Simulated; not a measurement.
# Tl4O6C2, PBE: a self-consistent calculation at fixed positions

Program: an electronic-structure code (development build), plane waves with its own PAW datasets. The cell is strained, with displaced atoms. It was generated, and needn't be a real material.

## Input

Lengths are in Å, energies in eV and positions fractional. Keys for the starting density, mixing and convergence are left out.

```yaml
crystal:
  lattice:
    - [0.085622, 4.95595, 0.027623]
    - [5.760491, -2.378055, -0.006292]
    - [-2.07672, 2.4089, -5.85796]
  atoms:
    - { symbol: Tl, position: [0.080447, 0.841947, 0.698548] }
    - { symbol: Tl, position: [0.971158, 0.158968, 0.277247] }
    - { symbol: Tl, position: [0.364629, 0.455465, 0.744848] }
    - { symbol: Tl, position: [0.66312, 0.577658, 0.25359] }
    - { symbol: O, position: [0.41599, 0.222177, 0.989301] }
    - { symbol: O, position: [0.176568, 0.815933, 0.985844] }
    - { symbol: O, position: [0.607198, 0.789124, 0.009702] }
    - { symbol: O, position: [0.811203, 0.196903, 0.988641] }
    - { symbol: O, position: [0.673164, 0.994966, 0.673062] }
    - { symbol: O, position: [0.340697, 0.004394, 0.355808] }
    - { symbol: C, position: [0.645483, 0.130021, 0.893644] }
    - { symbol: C, position: [0.384405, 0.880815, 0.106459] }
kpoints:
  mp_grid: { grid: [4, 4, 3], shift: [0.0, 0.0, 0.0] }
magnetization:
  spin_polarized: false
scf:
  occupations: { method: fermi_dirac }
  lower_state_search: "off"
hamiltonian:
  pseudopotentials: { kind: paw }
  xc: pbe
basis:
  ecutwfc: 420
```

## Result

- Free energy: -49674.3773 eV per cell, -4139.5314 eV per atom (its zero depends on the PAW datasets)
- Energy extrapolated to zero smearing: -49674.3770 eV per cell
- Valence electrons: 96
- k-points at the start of the run: 26
- Spin: not polarised

Electrons near each atom are the smooth valence density's integral over a sphere (radii in Å: Tl 1.40, O 0.95, C 1.06). The spheres may overlap, only waves up to 11 Å⁻¹ are summed, and the values aren't ionic charges.

| Atom | Electrons |
|---|---|
| Tl 1 | 11.31 |
| Tl 2 | 11.29 |
| Tl 3 | 11.27 |
| Tl 4 | 11.25 |
| O 5 | 6.00 |
| O 6 | 5.89 |
| O 7 | 6.00 |
| O 8 | 6.40 |
| O 9 | 5.87 |
| O 10 | 5.67 |
| C 11 | 6.94 |
| C 12 | 5.26 |

Long-wave Fourier components of the smooth valence density, as the integral over the cell of the density times exp(-iG·r), in electrons:

| h k l | d, Å | Re | Im |
|---|---|---|---|
| 0 0 1 | 5.869 | 15.2 | 1.09 |
| 0 1 0 | 5.454 | 14.1 | 1.54 |
| 0 1 -1 | 4.916 | 7.34 | -1.50 |
| 1 0 0 | 4.487 | -7.09 | -0.46 |
| 1 -1 1 | 4.363 | -5.78 | -2.01 |
| 1 0 1 | 4.047 | 2.62 | 0.76 |
| 1 -1 0 | 4.003 | 5.68 | -0.55 |
| 0 1 1 | 3.452 | -3.50 | -1.41 |
| 1 0 -1 | 3.222 | -15.1 | 3.97 |
| 1 -1 2 | 3.151 | -15.4 | -3.94 |
| 1 1 0 | 3.099 | 12.5 | -1.51 |
| 0 1 -2 | 3.054 | -1.01 | -1.07 |
| 1 -2 1 | 2.998 | 10.2 | -1.63 |
| 0 0 2 | 2.934 | -10.4 | 0.17 |

This state isn't known to be the ground state.
